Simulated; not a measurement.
# PrFe2Rb, PBE: a self-consistent calculation at fixed positions

Program: an electronic-structure code (development build), plane waves with its own PAW datasets. The cell is a known structure type with other elements put in, at an estimated volume. It was generated, and needn't be a real material.

## Input

Lengths are in Å, energies in eV and positions fractional. Keys for the starting density, mixing and convergence are left out.

```yaml
crystal:
  lattice:
    - [1.92484539, 3.33392714, 0.0]
    - [-1.92484539, 3.33392714, 0.0]
    - [0.0, -2.22261843, 7.23318095]
  atoms:
    - { symbol: Pr, position: [0.5, 0.5, 0.5], spin: 2, spin_axis: [0.0, -0.29373, 0.95589] }
    - { symbol: Fe, position: [0.2312, 0.2312, 0.6936], spin: -4, spin_axis: [0.0, -0.29373, 0.95589] }
    - { symbol: Fe, position: [0.7688, 0.7688, 0.3064], spin: 4, spin_axis: [0.0, -0.29373, 0.95589] }
    - { symbol: Rb, position: [0.0, 0.0, 0.0] }
kpoints:
  mp_grid: { grid: [6, 6, 3], shift: [0.5, 0.5, 0.0] }
magnetization:
  noncollinear: true
  spin_orbit: false
scf:
  occupations: { method: fermi_dirac }
hamiltonian:
  pseudopotentials: { kind: paw }
  xc: pbe
basis:
  ecutwfc: 420
```

## Result

- Free energy: -19158.4908 eV per cell, -4789.6227 eV per atom (its zero depends on the PAW datasets)
- Energy extrapolated to zero smearing: -19158.3722 eV per cell
- Valence electrons: 54
- k-points at the start of the run: 33
- Spin: spinor wavefunctions
- Total spin moment of the cell: about (0.0, -0.6, 2.0) μB

Electrons near each atom are the smooth valence density's integral over a sphere (radii in Å: Pr 1.40, Fe 1.40, Rb 1.40). The spheres may overlap, only waves up to 11 Å⁻¹ are summed, and the values aren't ionic charges. The spin moments are the program's own, under a smooth weight round each atom that overlaps its neighbours', so an atom can show some of a neighbour's spin and they needn't add up to the total.

| Atom | Electrons | Spin moment (x, y, z), μB |
|---|---|---|
| Pr 1 | 10.89 | 0.00, 0.56, -1.80 |
| Fe 2 | 15.53 | 0.00, -0.62, 2.01 |
| Fe 3 | 15.53 | 0.00, -0.62, 2.01 |
| Rb 4 | 7.55 | 0.00, -0.01, 0.02 |

Long-wave Fourier components of the smooth valence density, as its integral over the cell times exp(-iG·r), in electrons:

| h k l | d, Å | Re | Im |
|---|---|---|---|
| 0 0 1 | 7.233 | -13.9 | 0.00 |
| 0 0 2 | 3.617 | -6.91 | 0.00 |
| 1 1 -1 | 3.295 | 1.14 | 0.00 |
| 0 1 0 | 3.295 | 1.14 | 0.00 |
| 1 0 0 | 3.295 | 1.14 | 0.00 |
| 1 1 0 | 3.187 | -12.4 | 0.00 |
| 0 1 -1 | 3.187 | -12.4 | 0.00 |
| 1 0 -1 | 3.187 | -12.4 | 0.00 |
| 0 1 1 | 2.840 | 28.7 | 0.00 |
| 1 0 1 | 2.840 | 28.7 | 0.00 |
| 1 1 -2 | 2.840 | 28.7 | 0.00 |
| 1 1 1 | 2.644 | 10.8 | 0.00 |
| 0 1 -2 | 2.644 | 10.8 | 0.00 |
| 1 0 -2 | 2.644 | 10.8 | 0.00 |

This state isn't known to be the ground state. An open f shell has many self-consistent states, and a run often ends in a higher one.
